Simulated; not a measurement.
# CuS, PBE: a self-consistent calculation at fixed positions

Program: an electronic-structure code (development build), plane waves with its own PAW datasets. The cell is a known structure type with other elements put in, then strained and with its atoms displaced. It was generated, and needn't be a real material.

## Input

Lengths are in Å, energies in eV and positions fractional. Keys for the starting density, mixing and convergence are left out.

```yaml
crystal:
  lattice:
    - [-0.109685, 2.640399, 2.487528]
    - [2.418654, -0.083678, 2.461521]
    - [2.344923, 2.540662, -0.009948]
  atoms:
    - { symbol: Cu, position: [0.045678, 0.923251, 0.960255] }
    - { symbol: S, position: [0.508063, 0.516135, 0.46935] }
kpoints:
  mp_grid: { grid: [6, 6, 6], shift: [0.5, 0.5, 0.5] }
magnetization:
  spin_polarized: false
scf:
  occupations: { method: fermi_dirac }
  lower_state_search: "off"
hamiltonian:
  pseudopotentials: { kind: paw }
  xc: pbe
basis:
  ecutwfc: 420
```

## Result

- Free energy: -7527.1703 eV per cell, -3763.5851 eV per atom (its zero depends on the PAW datasets)
- Energy extrapolated to zero smearing: -7527.1463 eV per cell
- Valence electrons: 25
- k-points at the start of the run: 108
- Spin: not polarised

Electrons near each atom are the smooth valence density's integral over a sphere (radii in Å: Cu 1.40, S 1.32). The spheres may overlap, only waves up to 11 Å⁻¹ are summed, and the values aren't ionic charges.

| Atom | Electrons |
|---|---|
| Cu 1 | 18.50 |
| S 2 | 5.34 |

Long-wave Fourier components of the smooth valence density, as the integral over the cell of the density times exp(-iG·r), in electrons:

| h k l | d, Å | Re | Im |
|---|---|---|---|
| 1 0 0 | 2.989 | 11.3 | -3.99 |
| 0 1 0 | 2.947 | 10.2 | 6.97 |
| 0 0 1 | 2.839 | 11.4 | 3.06 |
| 1 1 1 | 2.822 | 10.4 | 6.01 |
| 1 0 1 | 2.627 | 15.5 | -0.24 |
| 1 1 0 | 2.479 | 14.6 | 2.32 |
| 0 1 1 | 2.432 | 11.3 | 8.88 |
| 1 -1 0 | 1.853 | 8.17 | -7.42 |
| 2 1 1 | 1.808 | 10.8 | 1.65 |
| 0 1 -1 | 1.798 | 10.5 | 2.29 |
| 1 0 -1 | 1.749 | 9.03 | -5.27 |
| 1 2 1 | 1.724 | 6.28 | 7.99 |
| 1 1 2 | 1.724 | 7.98 | 6.49 |
| 2 0 1 | 1.602 | 8.70 | -2.98 |

This state isn't known to be the ground state.
